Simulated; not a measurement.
# CoFe, a composed functional: a self-consistent calculation at fixed positions

Program: an electronic-structure code (development build), plane waves with its own PAW datasets. The cell is a crystal's, with a point defect. It was generated, and needn't be a real material.

## Input

Lengths are in Å, energies in eV and positions fractional. Keys for the starting density, mixing and convergence are left out.

```yaml
crystal:
  lattice:
    - [2.855703, 0.075389, 0.014652]
    - [0.075389, 2.905712, -0.007521]
    - [0.014652, -0.007521, 2.88412]
  atoms:
    - { symbol: Co, position: [0.478483, 0.414454, 0.44671], spin: -3.0 }
    - { symbol: Fe, position: [0.966509, 0.057786, 0.979898], spin: 4.0 }
kpoints:
  mp_grid: { grid: [6, 6, 6], shift: [0, 0, 0] }
magnetization:
  spin_polarized: true
scf:
  occupations: { method: fermi_dirac }
hamiltonian:
  pseudopotentials: { kind: paw }
  xc:
    exchange: pbe
    correlation: pbe
    exx: { coeff: 0.415, omega: 0.232 }
basis:
  ecutwfc: 420
```

## Result

- Free energy: -9602.0614 eV per cell, -4801.0307 eV per atom (its zero depends on the PAW datasets)
- Energy extrapolated to zero smearing: -9602.0574 eV per cell
- Valence electrons: 33
- k-points at the start of the run: 112
- Spin: collinear
- Total spin moment of the cell: about 5.0 μB

Electrons near each atom are the smooth valence density's integral over a sphere (radii in Å: Co 1.39, Fe 1.40). The spheres may overlap, only waves up to 11 Å⁻¹ are summed, and the values aren't ionic charges. The spin moments are the program's own, from other spheres that don't overlap.

| Atom | Electrons | Spin moment, μB |
|---|---|---|
| Co 1 | 17.05 | 2.02 |
| Fe 2 | 15.81 | 3.45 |

Long-wave Fourier components of the smooth valence density, as its integral over the cell times exp(-iG·r), in electrons:

| h k l | d, Å | Re | Im |
|---|---|---|---|
| 0 1 0 | 2.903 | -0.26 | -10.4 |
| 0 0 1 | 2.884 | -0.70 | -2.69 |
| 1 0 0 | 2.853 | -1.44 | 0.65 |
| 1 1 0 | 2.090 | 16.3 | 4.86 |
| 0 1 -1 | 2.052 | 17.1 | -2.04 |
| 0 1 1 | 2.040 | 14.5 | 5.46 |
| 1 0 1 | 2.039 | 16.6 | 7.19 |
| 1 0 -1 | 2.018 | 17.8 | -1.21 |
| 1 -1 0 | 1.983 | 15.6 | 0.75 |
| 1 1 1 | 1.695 | 2.63 | -7.11 |
| 1 1 -1 | 1.690 | -0.98 | -4.62 |
| 1 -1 1 | 1.643 | -2.74 | 4.87 |
| 1 -1 -1 | 1.626 | 0.18 | 8.11 |
| 0 2 0 | 1.451 | 7.45 | 2.17 |

This state isn't known to be the ground state.
